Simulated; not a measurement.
# Sn2Ba2Zn2, LDA with spin-orbit coupling: a self-consistent calculation at fixed positions

Program: an electronic-structure code (development build), plane waves with its own PAW datasets. The cell matches entry 1527804 of the Crystallography Open Database, at 1.000 times its volume per atom.

## Input

Lengths are in Å, energies in eV and positions fractional. Keys for the starting density, mixing and convergence are left out.

```yaml
crystal:
  lattice:
    - [4.69894409, 0.0, 0.0]
    - [-2.34947204, 4.06940158, 0.0]
    - [0.0, 0.0, 9.84288288]
  atoms:
    - { symbol: Sn, position: [0.3333, 0.6667, 0.25] }
    - { symbol: Sn, position: [0.6666, 0.3333, 0.75] }
    - { symbol: Ba, position: [0.0, 0.0, 0.0] }
    - { symbol: Ba, position: [0.0, 0.0, 0.5] }
    - { symbol: Zn, position: [0.3333, 0.6667, 0.75] }
    - { symbol: Zn, position: [0.6666, 0.3333, 0.25] }
kpoints:
  mp_grid: { grid: [5, 5, 2], shift: [0.0, 0.0, 0.0] }
magnetization:
  noncollinear: true
  spin_orbit: true
scf:
  occupations: { method: gaussian, width: 0.0169 }
hamiltonian:
  pseudopotentials: { kind: paw_fr }
  xc: lda
basis:
  ecutwfc: 420
```

## Result

- Free energy: -29827.3001 eV per cell, -4971.2167 eV per atom (its zero depends on the PAW datasets)
- Energy extrapolated to zero smearing: -29827.2992 eV per cell
- Valence electrons: 72
- k-points at the start of the run: 18
- Spin: spinor wavefunctions, with every site's spin moment under 0.01 μB

Electrons near each atom are the smooth valence density's integral over a sphere (radii in Å: Sn 1.40, Ba 1.40, Zn 1.40). The spheres may overlap, only waves up to 11 Å⁻¹ are summed, and the values aren't ionic charges.

| Atom | Electrons |
|---|---|
| Sn 1 | 12.39 |
| Sn 2 | 12.39 |
| Ba 3 | 7.37 |
| Ba 4 | 7.37 |
| Zn 5 | 11.20 |
| Zn 6 | 11.20 |

Long-wave Fourier components of the smooth valence density, as the integral over the cell of the density times exp(-iG·r), in electrons:

| h k l | d, Å | Re | Im |
|---|---|---|---|
| 0 0 2 | 4.921 | -30.5 | 0.00 |
| 1 0 0 | 4.069 | -9.42 | -0.01 |
| 1 -1 0 | 4.069 | -9.42 | -0.01 |
| 0 1 0 | 4.069 | -9.40 | 0.00 |
| 1 0 1 | 3.761 | -0.62 | 0.00 |
| 1 0 -1 | 3.761 | 0.62 | 0.00 |
| 1 -1 1 | 3.761 | 0.62 | 0.00 |
| 1 -1 -1 | 3.761 | -0.62 | 0.00 |
| 0 1 1 | 3.761 | 0.62 | 0.00 |
| 0 1 -1 | 3.761 | -0.62 | 0.00 |
| 1 0 2 | 3.136 | 24.5 | 0.01 |
| 1 0 -2 | 3.136 | 24.5 | 0.01 |
| 1 -1 2 | 3.136 | 24.5 | 0.01 |
| 1 -1 -2 | 3.136 | 24.5 | 0.01 |

This state isn't known to be the ground state.
